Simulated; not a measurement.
# NiSb2, r2SCAN: a self-consistent calculation at fixed positions

Program: an electronic-structure code (development build), plane waves with its own PAW datasets. The cell is a known structure type with other elements put in, then strained and with its atoms displaced. It was generated, and needn't be a real material.

## Input

Lengths are in Å, energies in eV and positions fractional. Keys for the starting density, mixing and convergence are left out.

```yaml
crystal:
  lattice:
    - [1.853566, 3.338826, 0.022846]
    - [-1.946949, 3.392741, 0.064331]
    - [-0.052685, 0.063919, 4.935388]
  atoms:
    - { symbol: Ni, position: [0.00907, 0.009009, 0.978145] }
    - { symbol: Sb, position: [0.343999, 0.326756, 0.256392] }
    - { symbol: Sb, position: [0.670931, 0.68533, 0.743449] }
kpoints:
  mp_grid: { grid: [6, 5, 4], shift: [0.0, 0.5, 0.5] }
magnetization:
  spin_polarized: false
scf:
  occupations: { method: fermi_dirac }
  lower_state_search: "off"
hamiltonian:
  pseudopotentials: { kind: paw }
  xc: r2scan
basis:
  ecutwfc: 500
```

## Result

- Free energy: -18843.7622 eV per cell, -6281.2541 eV per atom (its zero depends on the PAW datasets)
- Energy extrapolated to zero smearing: -18843.7409 eV per cell
- Valence electrons: 48
- k-points at the start of the run: 60
- Spin: not polarised

Electrons near each atom are the smooth valence density's integral over a sphere (radii in Å: Ni 1.38, Sb 1.40). The spheres may overlap, only waves up to 11 Å⁻¹ are summed, and the values aren't ionic charges.

| Atom | Electrons |
|---|---|
| Ni 1 | 18.00 |
| Sb 2 | 13.09 |
| Sb 3 | 13.18 |

Long-wave Fourier components of the smooth valence density, as its integral over the cell times exp(-iG·r), in electrons:

| h k l | d, Å | Re | Im |
|---|---|---|---|
| 0 0 1 | 4.933 | 15.0 | 2.21 |
| 1 1 0 | 3.364 | 3.71 | -0.74 |
| 0 1 0 | 3.348 | 6.08 | -0.50 |
| 1 0 0 | 3.269 | 4.43 | -0.35 |
| 1 1 1 | 2.813 | 27.5 | -0.90 |
| 0 1 1 | 2.811 | -1.63 | 1.62 |
| 1 1 -1 | 2.747 | -0.62 | -2.11 |
| 1 0 -1 | 2.732 | 27.0 | -3.19 |
| 0 1 -1 | 2.731 | 27.7 | -3.08 |
| 1 0 1 | 2.718 | -0.61 | 1.67 |
| 0 0 2 | 2.467 | -2.99 | 3.32 |
| 0 1 2 | 2.016 | 16.2 | 2.06 |
| 1 1 2 | 2.014 | 16.0 | 1.23 |
| 1 0 -2 | 1.975 | 14.9 | -3.62 |

This state isn't known to be the ground state.
